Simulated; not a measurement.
# Ge6Cd10, RPBE: a self-consistent calculation at fixed positions

Program: an electronic-structure code (development build), plane waves with its own PAW datasets. The cell is a known structure type with other elements put in, at an estimated volume. It was generated, and needn't be a real material.

## Input

Lengths are in Å, energies in eV and positions fractional. Keys for the starting density, mixing and convergence are left out.

```yaml
crystal:
  lattice:
    - [4.093883, 7.090812, 0.0]
    - [-4.093883, 7.090812, 0.0]
    - [0.0, 0.0, 5.556435]
  atoms:
    - { symbol: Ge, position: [0.61, 0.39, 0.25] }
    - { symbol: Ge, position: [0.61, 0.0, 0.75] }
    - { symbol: Ge, position: [0.0, 0.61, 0.25] }
    - { symbol: Ge, position: [0.39, 0.61, 0.75] }
    - { symbol: Ge, position: [0.39, 0.0, 0.25] }
    - { symbol: Ge, position: [0.0, 0.39, 0.75] }
    - { symbol: Cd, position: [0.25, 0.75, 0.25] }
    - { symbol: Cd, position: [0.25, 0.0, 0.75] }
    - { symbol: Cd, position: [0.0, 0.25, 0.25] }
    - { symbol: Cd, position: [0.75, 0.25, 0.75] }
    - { symbol: Cd, position: [0.75, 0.0, 0.25] }
    - { symbol: Cd, position: [0.0, 0.75, 0.75] }
    - { symbol: Cd, position: [0.3333, 0.3334, 0.0] }
    - { symbol: Cd, position: [0.6666, 0.6667, 0.5] }
    - { symbol: Cd, position: [0.6667, 0.6666, 0.0] }
    - { symbol: Cd, position: [0.3334, 0.3333, 0.5] }
kpoints:
  mp_grid: { grid: [3, 3, 3], shift: [0.0, 0.0, 0.5] }
magnetization:
  spin_polarized: false
scf:
  occupations: { method: gaussian, width: 0.0621 }
  lower_state_search: "off"
hamiltonian:
  pseudopotentials: { kind: paw }
  xc: rpbe
basis:
  ecutwfc: 420
```

## Result

- Free energy: -108425.8885 eV per cell, -6776.6180 eV per atom (its zero depends on the PAW datasets)
- Energy extrapolated to zero smearing: -108425.8806 eV per cell
- Valence electrons: 284
- k-points at the start of the run: 10
- Spin: not polarised

Electrons near each atom are the smooth valence density's integral over a sphere (radii in Å: Ge 1.40, Cd 1.40). The spheres may overlap, only waves up to 11 Å⁻¹ are summed, and the values aren't ionic charges.

| Atom | Electrons |
|---|---|
| Ge 1 | 12.87 |
| Ge 2 | 12.87 |
| Ge 3 | 12.87 |
| Ge 4 | 12.87 |
| Ge 5 | 12.87 |
| Ge 6 | 12.87 |
| Cd 7 | 18.71 |
| Cd 8 | 18.71 |
| Cd 9 | 18.71 |
| Cd 10 | 18.71 |
| Cd 11 | 18.71 |
| Cd 12 | 18.71 |
| Cd 13 | 18.80 |
| Cd 14 | 18.80 |
| Cd 15 | 18.80 |
| Cd 16 | 18.80 |

Long-wave Fourier components of the smooth valence density, as its integral over the cell times exp(-iG·r), in electrons:

| h k l | d, Å | Re | Im |
|---|---|---|---|
| 0 1 0 | 7.091 | -13.9 | 0.00 |
| 1 0 0 | 7.091 | -13.9 | 0.00 |
| 1 1 0 | 7.091 | -13.9 | 0.00 |
| 1 -1 0 | 4.094 | 1.43 | 0.00 |
| 1 2 0 | 4.094 | 1.43 | 0.00 |
| 2 1 0 | 4.094 | 1.43 | 0.00 |
| 0 2 0 | 3.545 | -30.4 | 0.00 |
| 2 0 0 | 3.545 | -30.4 | 0.00 |
| 2 2 0 | 3.545 | -30.4 | 0.00 |
| 1 -1 1 | 3.296 | 11.2 | 0.00 |
| 1 -1 -1 | 3.296 | -11.2 | 0.00 |
| 1 2 1 | 3.296 | 11.2 | 0.00 |
| 1 2 -1 | 3.296 | -11.2 | 0.00 |
| 2 1 1 | 3.296 | -11.2 | 0.00 |

This state isn't known to be the ground state.
